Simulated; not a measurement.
# AuB, a composed functional: a self-consistent calculation at fixed positions

Program: an electronic-structure code (development build), plane waves with its own PAW datasets. The cell is a known structure type with other elements put in, at an estimated volume, with no exact symmetry. It was generated, and needn't be a real material.

## Input

Lengths are in Å, energies in eV and positions fractional. Keys for the starting density, mixing and convergence are left out.

```yaml
crystal:
  lattice:
    - [2.89913069, -0.00171981, -0.00151455]
    - [-0.00171981, 2.90004142, 2.591e-05]
    - [-0.00151455, 2.591e-05, 2.90269686]
  atoms:
    - { symbol: Au, position: [0.033104, 0.025797, 0.025547] }
    - { symbol: B, position: [0.489488, 0.468083, 0.454505] }
kpoints:
  mp_grid: { grid: [6, 6, 6], shift: [0.5, 0.5, 0.0] }
magnetization:
  spin_polarized: false
scf:
  occupations: { method: gaussian, width: 0.0548 }
  lower_state_search: "off"
hamiltonian:
  pseudopotentials: { kind: paw }
  xc: { exchange: rpw86, correlation: lda }
basis:
  ecutwfc: 420
```

## Result

- Free energy: -13480.8094 eV per cell, -6740.4047 eV per atom (its zero depends on the PAW datasets)
- Energy extrapolated to zero smearing: -13480.8085 eV per cell
- Valence electrons: 22
- k-points at the start of the run: 108
- Spin: not polarised

Electrons near each atom are the smooth valence density's integral over a sphere (radii in Å: Au 1.40, B 1.15). The spheres may overlap, only waves up to 11 Å⁻¹ are summed, and the values aren't ionic charges.

| Atom | Electrons |
|---|---|
| Au 1 | 18.07 |
| B 2 | 2.60 |

Long-wave Fourier components of the smooth valence density, as its integral over the cell times exp(-iG·r), in electrons:

| h k l | d, Å | Re | Im |
|---|---|---|---|
| 0 0 1 | 2.903 | 9.97 | -2.19 |
| 0 1 0 | 2.900 | 9.94 | -2.10 |
| 1 0 0 | 2.899 | 9.82 | -2.44 |
| 1 0 -1 | 2.052 | 7.85 | -0.45 |
| 0 1 1 | 2.052 | 7.42 | -2.14 |
| 0 1 -1 | 2.052 | 7.86 | -0.05 |
| 1 -1 0 | 2.051 | 7.86 | -0.40 |
| 1 0 1 | 2.050 | 7.33 | -2.51 |
| 1 1 0 | 2.049 | 7.32 | -2.56 |
| 1 -1 -1 | 1.676 | 4.78 | 0.63 |
| 1 -1 1 | 1.675 | 4.69 | -1.04 |
| 1 1 -1 | 1.675 | 4.68 | -1.03 |
| 1 1 1 | 1.673 | 4.15 | -2.57 |
| 0 0 2 | 1.451 | 3.26 | -1.06 |

This state isn't known to be the ground state.
